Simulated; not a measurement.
# O6CdV2N, r2SCAN: a self-consistent calculation at fixed positions

Program: an electronic-structure code (development build), plane waves with its own PAW datasets. The cell is a crystal's, with a point defect. It was generated, and needn't be a real material.

## Input

Lengths are in Å, energies in eV and positions fractional. Keys for the starting density, mixing and convergence are left out.

```yaml
crystal:
  lattice:
    - [-0.012994, 3.778612, -0.020419]
    - [4.791204, -1.906347, -0.070641]
    - [2.785353, 0.027514, -6.396465]
  atoms:
    - { symbol: O, position: [0.31347, 0.573224, 0.582871] }
    - { symbol: O, position: [0.719212, 0.420452, 0.437095] }
    - { symbol: Cd, position: [0.95922, 0.004191, 0.993636] }
    - { symbol: V, position: [0.21494, 0.39634, 0.351575] }
    - { symbol: V, position: [0.810392, 0.628799, 0.622315] }
    - { symbol: O, position: [0.33925, 0.685114, 0.094723] }
    - { symbol: O, position: [0.655619, 0.34178, 0.877927] }
    - { symbol: O, position: [0.972724, 0.028021, 0.315862] }
    - { symbol: O, position: [0.028251, 0.916792, 0.7071] }
    - { symbol: "N", position: [0.428814, 0.895853, 0.348101] }
kpoints:
  mp_grid: { grid: [5, 4, 3], shift: [0.0, 0.0, 0.5] }
magnetization:
  spin_polarized: false
scf:
  occupations: { method: methfessel_paxton, width: 0.2963 }
  lower_state_search: "off"
hamiltonian:
  pseudopotentials: { kind: paw }
  xc: r2scan
total_charge: -1
basis:
  ecutwfc: 500
```

## Result

- Free energy: -17885.7935 eV per cell, -1788.5794 eV per atom (its zero depends on the PAW datasets)
- Energy extrapolated to zero smearing: -17885.8061 eV per cell
- Valence electrons: 88
- k-points at the start of the run: 31
- Spin: not polarised

Electrons near each atom are the smooth valence density's integral over a sphere (radii in Å: O 0.95, Cd 1.40, V 1.40, N 1.02). The spheres may overlap, only waves up to 11 Å⁻¹ are summed, and the values aren't ionic charges.

| Atom | Electrons |
|---|---|
| O 1 | 5.78 |
| O 2 | 5.79 |
| Cd 3 | 18.65 |
| V 4 | 13.20 |
| V 5 | 14.10 |
| O 6 | 5.72 |
| O 7 | 5.71 |
| O 8 | 5.66 |
| O 9 | 5.73 |
| N 10 | 4.51 |

Long-wave Fourier components of the smooth valence density, as its integral over the cell times exp(-iG·r), in electrons:

| h k l | d, Å | Re | Im |
|---|---|---|---|
| 0 0 1 | 6.348 | -4.74 | -2.54 |
| 0 1 1 | 4.586 | 17.8 | -4.70 |
| 0 1 0 | 4.354 | -0.10 | 5.15 |
| 1 -1 0 | 3.480 | 19.7 | 2.89 |
| 1 0 0 | 3.452 | 17.5 | 1.92 |
| 0 1 2 | 3.297 | 25.2 | 4.18 |
| 1 0 1 | 3.283 | -5.94 | 5.65 |
| 1 -1 -1 | 3.273 | -11.7 | 1.97 |
| 0 0 2 | 3.174 | 10.8 | 4.75 |
| 0 1 -1 | 3.049 | 27.3 | -0.38 |
| 1 -1 1 | 2.870 | 22.0 | 7.38 |
| 1 0 -1 | 2.832 | 18.9 | -0.44 |
| 1 0 2 | 2.571 | 5.07 | 4.48 |
| 1 -1 -2 | 2.551 | 7.69 | 3.38 |

This state isn't known to be the ground state.
